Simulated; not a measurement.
# O3ZrSrS, LDA: a self-consistent calculation at fixed positions

Program: an electronic-structure code (development build), plane waves with its own PAW datasets. The cell is a crystal's, with a point defect. It was generated, and needn't be a real material.

## Input

Lengths are in Å, energies in eV and positions fractional. Keys for the starting density, mixing and convergence are left out.

```yaml
crystal:
  lattice:
    - [4.511925, -0.002571, 0.001319]
    - [-0.002571, 4.506764, 0.001147]
    - [0.001319, 0.001147, 4.499807]
  atoms:
    - { symbol: O, position: [0.51106, 0.511431, 0.962334] }
    - { symbol: O, position: [0.968564, 0.515474, 0.531456] }
    - { symbol: O, position: [0.482538, 0.016156, 0.503338] }
    - { symbol: Zr, position: [0.510109, 0.519103, 0.557402] }
    - { symbol: Sr, position: [0.010579, 0.989819, 0.968735] }
    - { symbol: S, position: [0.500339, 0.043144, 0.194659] }
kpoints:
  mp_grid: { grid: [4, 4, 4], shift: [0.5, 0.5, 0.5] }
magnetization:
  spin_polarized: false
scf:
  occupations: { method: cold, width: 0.1153 }
  lower_state_search: "off"
hamiltonian:
  pseudopotentials: { kind: paw }
  xc: lda
basis:
  ecutwfc: 420
```

## Result

- Free energy: -10059.0841 eV per cell, -1676.5140 eV per atom (its zero depends on the PAW datasets)
- Energy extrapolated to zero smearing: -10059.0841 eV per cell
- Valence electrons: 46
- k-points at the start of the run: 32
- Spin: not polarised

Electrons near each atom are the smooth valence density's integral over a sphere (radii in Å: O 0.95, Zr 1.40, Sr 1.40, S 1.32). The spheres may overlap, only waves up to 11 Å⁻¹ are summed, and the values aren't ionic charges.

| Atom | Electrons |
|---|---|
| O 1 | 5.70 |
| O 2 | 5.57 |
| O 3 | 6.12 |
| Zr 4 | 10.56 |
| Sr 5 | 8.26 |
| S 6 | 7.26 |

Long-wave Fourier components of the smooth valence density, as its integral over the cell times exp(-iG·r), in electrons:

| h k l | d, Å | Re | Im |
|---|---|---|---|
| 1 0 0 | 4.512 | -11.1 | 0.99 |
| 0 1 0 | 4.507 | -3.05 | 0.68 |
| 0 0 1 | 4.500 | -4.89 | 2.76 |
| 1 -1 0 | 3.190 | 4.16 | -3.40 |
| 1 0 1 | 3.187 | 4.89 | 0.34 |
| 1 1 0 | 3.187 | 3.75 | -1.59 |
| 1 0 -1 | 3.185 | 5.47 | -1.96 |
| 0 1 1 | 3.185 | 5.99 | -6.07 |
| 0 1 -1 | 3.183 | 8.60 | 5.48 |
| 1 -1 1 | 2.603 | 9.84 | 5.53 |
| 1 -1 -1 | 2.603 | 10.4 | -3.31 |
| 1 1 1 | 2.602 | 11.4 | 5.24 |
| 1 1 -1 | 2.600 | 9.31 | -3.46 |
| 2 0 0 | 2.256 | 18.2 | 0.79 |

This state isn't known to be the ground state.
